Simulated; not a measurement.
# Zr4Zn8, r2SCAN: a self-consistent calculation at fixed positions

Program: an electronic-structure code (development build), plane waves with its own PAW datasets. The cell is disordered. It was generated, and needn't be a real material.

## Input

Lengths are in Å, energies in eV and positions fractional. Keys for the starting density, mixing and convergence are left out.

```yaml
crystal:
  lattice:
    - [6.181846, -0.37527, 1.078496]
    - [0.974016, 5.418726, 0.070728]
    - [-1.04287, 0.395898, 6.687943]
  atoms:
    - { symbol: Zr, position: [0.438804, 0.518233, 0.235023] }
    - { symbol: Zr, position: [0.982477, 0.767013, 0.854182] }
    - { symbol: Zr, position: [0.762849, 0.291557, 0.914961] }
    - { symbol: Zr, position: [0.932934, 0.519473, 0.285973] }
    - { symbol: Zn, position: [0.819585, 0.032436, 0.353311] }
    - { symbol: Zn, position: [0.090552, 0.240546, 0.618127] }
    - { symbol: Zn, position: [0.326122, 0.401203, 0.85554] }
    - { symbol: Zn, position: [0.400763, 0.953874, 0.917522] }
    - { symbol: Zn, position: [0.655823, 0.70059, 0.589373] }
    - { symbol: Zn, position: [0.170747, 0.830563, 0.482284] }
    - { symbol: Zn, position: [0.533387, 0.213887, 0.576398] }
    - { symbol: Zn, position: [0.438753, 0.016221, 0.274203] }
kpoints:
  mp_grid: { grid: [3, 4, 3], shift: [0.5, 0.0, 0.0] }
magnetization:
  spin_polarized: false
scf:
  occupations: { method: fermi_dirac, width: 0.0293 }
  lower_state_search: "off"
hamiltonian:
  pseudopotentials: { kind: paw }
  xc: r2scan
basis:
  ecutwfc: 500
```

## Result

- Free energy: -43383.1279 eV per cell, -3615.2607 eV per atom (its zero depends on the PAW datasets)
- Energy extrapolated to zero smearing: -43383.1129 eV per cell
- Valence electrons: 144
- k-points at the start of the run: 19
- Spin: not polarised

Electrons near each atom are the smooth valence density's integral over a sphere (radii in Å: Zr 1.40, Zn 1.40). The spheres may overlap, only waves up to 11 Å⁻¹ are summed, and the values aren't ionic charges.

| Atom | Electrons |
|---|---|
| Zr 1 | 9.99 |
| Zr 2 | 9.94 |
| Zr 3 | 9.97 |
| Zr 4 | 9.97 |
| Zn 5 | 11.38 |
| Zn 6 | 11.34 |
| Zn 7 | 11.47 |
| Zn 8 | 11.19 |
| Zn 9 | 11.25 |
| Zn 10 | 11.43 |
| Zn 11 | 11.43 |
| Zn 12 | 11.48 |

Long-wave Fourier components of the smooth valence density, as the integral over the cell of the density times exp(-iG·r), in electrons:

| h k l | d, Å | Re | Im |
|---|---|---|---|
| 0 0 1 | 6.774 | -16.5 | 4.84 |
| 1 0 0 | 6.243 | -11.2 | -3.05 |
| 0 1 0 | 5.463 | 7.21 | -5.39 |
| 1 0 1 | 4.612 | 0.42 | -1.72 |
| 1 0 -1 | 4.569 | -11.4 | -8.12 |
| 1 1 0 | 4.372 | -4.53 | 5.78 |
| 0 1 1 | 4.341 | -1.85 | -6.69 |
| 0 1 -1 | 4.169 | -16.0 | 1.96 |
| 1 -1 0 | 3.892 | -6.81 | -9.49 |
| 1 1 1 | 3.742 | -0.48 | -1.46 |
| 1 1 -1 | 3.608 | -0.97 | 5.60 |
| 1 -1 -1 | 3.410 | -11.8 | -14.2 |
| 0 0 2 | 3.387 | -1.17 | 19.4 |
| 1 -1 1 | 3.341 | -5.24 | 11.4 |

This state isn't known to be the ground state.
